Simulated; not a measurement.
# Y3Co9, PBE: a self-consistent calculation at fixed positions

Program: an electronic-structure code (development build), plane waves with its own PAW datasets. The cell is a slab in vacuum. It was generated, and needn't be a real material.

## Input

Lengths are in Å, energies in eV and positions fractional. Keys for the starting density, mixing and convergence are left out.

```yaml
crystal:
  lattice:
    - [4.910674, 0.0, 0.0]
    - [0.094689, -8.842243, 0.0]
    - [0.0, 0.0, 16.35597]
  atoms:
    - { symbol: "Y", position: [0.533117, 0.192979, 0.229208] }
    - { symbol: Co, position: [0.028751, 0.66715, 0.213358] }
    - { symbol: "Y", position: [0.541278, 0.546744, 0.154192] }
    - { symbol: "Y", position: [0.053992, 0.615692, 0.050267] }
    - { symbol: Co, position: [0.514677, 0.04331, 0.048204] }
    - { symbol: Co, position: [0.061694, 0.112691, 0.149501] }
    - { symbol: Co, position: [0.02797, 0.39074, 0.177302] }
    - { symbol: Co, position: [0.814209, 0.275065, 0.061751] }
    - { symbol: Co, position: [0.284701, 0.293347, 0.074273] }
    - { symbol: Co, position: [0.539299, 0.791624, 0.028665] }
    - { symbol: Co, position: [0.296806, 0.883372, 0.138372] }
    - { symbol: Co, position: [0.785318, 0.887779, 0.140261] }
kpoints:
  mp_grid: { grid: [4, 2, 1], shift: [0.0, 0.5, 0.0] }
magnetization:
  spin_polarized: false
scf:
  occupations: { method: fermi_dirac }
  lower_state_search: "off"
hamiltonian:
  pseudopotentials: { kind: paw }
  xc: pbe
basis:
  ecutwfc: 420
```

## Result

- Free energy: -57670.3718 eV per cell, -4805.8643 eV per atom (its zero depends on the PAW datasets)
- Energy extrapolated to zero smearing: -57669.8744 eV per cell
- Valence electrons: 186
- k-points at the start of the run: 4
- Spin: not polarised

Electrons near each atom are the smooth valence density's integral over a sphere (radii in Å: Y 1.40, Co 1.39). The spheres may overlap, only waves up to 11 Å⁻¹ are summed, and the values aren't ionic charges.

| Atom | Electrons |
|---|---|
| Y 1 | 8.80 |
| Co 2 | 16.42 |
| Y 3 | 8.99 |
| Y 4 | 8.96 |
| Co 5 | 16.55 |
| Co 6 | 16.76 |
| Co 7 | 16.75 |
| Co 8 | 16.54 |
| Co 9 | 16.76 |
| Co 10 | 16.63 |
| Co 11 | 16.74 |
| Co 12 | 16.63 |

Long-wave Fourier components of the smooth valence density, as its integral over the cell times exp(-iG·r), in electrons:

| h k l | d, Å | Re | Im |
|---|---|---|---|
| 0 0 1 | 16.356 | 124 | -115 |
| 0 1 0 | 8.842 | 15.9 | -5.52 |
| 0 0 2 | 8.178 | 9.52 | -125 |
| 0 1 1 | 7.778 | 13.1 | -10.5 |
| 0 1 -1 | 7.778 | 20.4 | 0.37 |
| 0 1 2 | 6.004 | 5.68 | -19.7 |
| 0 1 -2 | 6.004 | 20.9 | 11.0 |
| 0 0 3 | 5.452 | -41.8 | -55.7 |
| 1 0 0 | 4.910 | 7.88 | -5.57 |
| 1 0 1 | 4.703 | -14.1 | -22.0 |
| 1 0 -1 | 4.703 | 0.12 | 18.9 |
| 0 1 3 | 4.641 | -14.1 | -22.1 |
| 0 1 -3 | 4.641 | 12.3 | 19.2 |
| 0 2 0 | 4.421 | -23.3 | 12.0 |

This state isn't known to be the ground state.
